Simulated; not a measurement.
# Pt3, r2SCAN: a self-consistent calculation at fixed positions

Program: an electronic-structure code (development build), plane waves with its own PAW datasets. The cell is a crystal's, with a point defect. It was generated, and needn't be a real material.

## Input

Lengths are in Å, energies in eV and positions fractional. Keys for the starting density, mixing and convergence are left out.

```yaml
crystal:
  lattice:
    - [-1.931195, 3.873314, 1.79229]
    - [2.141065, -2.121158, 4.16345]
    - [1.919513, 1.924574, 0.012484]
  atoms:
    - { symbol: Pt, position: [0.033709, 0.446221, 0.493822] }
    - { symbol: Pt, position: [0.536092, 0.791997, 0.813911] }
    - { symbol: Pt, position: [0.489001, 0.307641, 0.198924] }
kpoints:
  mp_grid: { grid: [4, 4, 7], shift: [0.5, 0.5, 0.0] }
magnetization:
  spin_polarized: false
scf:
  occupations: { method: fermi_dirac, width: 0.017 }
  lower_state_search: "off"
hamiltonian:
  pseudopotentials: { kind: paw }
  xc: r2scan
basis:
  ecutwfc: 500
```

## Result

- Free energy: -37608.2801 eV per cell, -12536.0934 eV per atom (its zero depends on the PAW datasets)
- Energy extrapolated to zero smearing: -37608.2789 eV per cell
- Valence electrons: 54
- k-points at the start of the run: 56
- Spin: not polarised

Electrons near each atom are the smooth valence density's integral over a sphere (radii in Å: Pt 1.40). The spheres may overlap, only waves up to 11 Å⁻¹ are summed, and the values aren't ionic charges.

| Atom | Electrons |
|---|---|
| Pt 1 | 17.09 |
| Pt 2 | 16.82 |
| Pt 3 | 17.14 |

Long-wave Fourier components of the smooth valence density, as its integral over the cell times exp(-iG·r), in electrons:

| h k l | d, Å | Re | Im |
|---|---|---|---|
| 0 1 0 | 5.020 | -15.3 | -4.40 |
| 1 0 0 | 4.370 | -13.8 | -0.80 |
| 1 -1 0 | 3.714 | -5.99 | 7.86 |
| 1 1 0 | 2.994 | -12.6 | -0.63 |
| 1 0 1 | 2.601 | -18.2 | 2.67 |
| 0 0 1 | 2.590 | -2.65 | -0.64 |
| 0 2 0 | 2.510 | -7.53 | 16.0 |
| 1 -2 0 | 2.411 | 19.4 | 1.99 |
| 0 1 1 | 2.371 | -7.10 | 8.60 |
| 1 -1 1 | 2.365 | -6.54 | -6.78 |
| 1 1 1 | 2.258 | 20.2 | -4.55 |
| 0 1 -1 | 2.238 | 20.9 | -1.49 |
| 2 0 0 | 2.185 | 20.7 | -5.31 |
| 2 -1 0 | 2.182 | -10.3 | 4.40 |

This state isn't known to be the ground state.
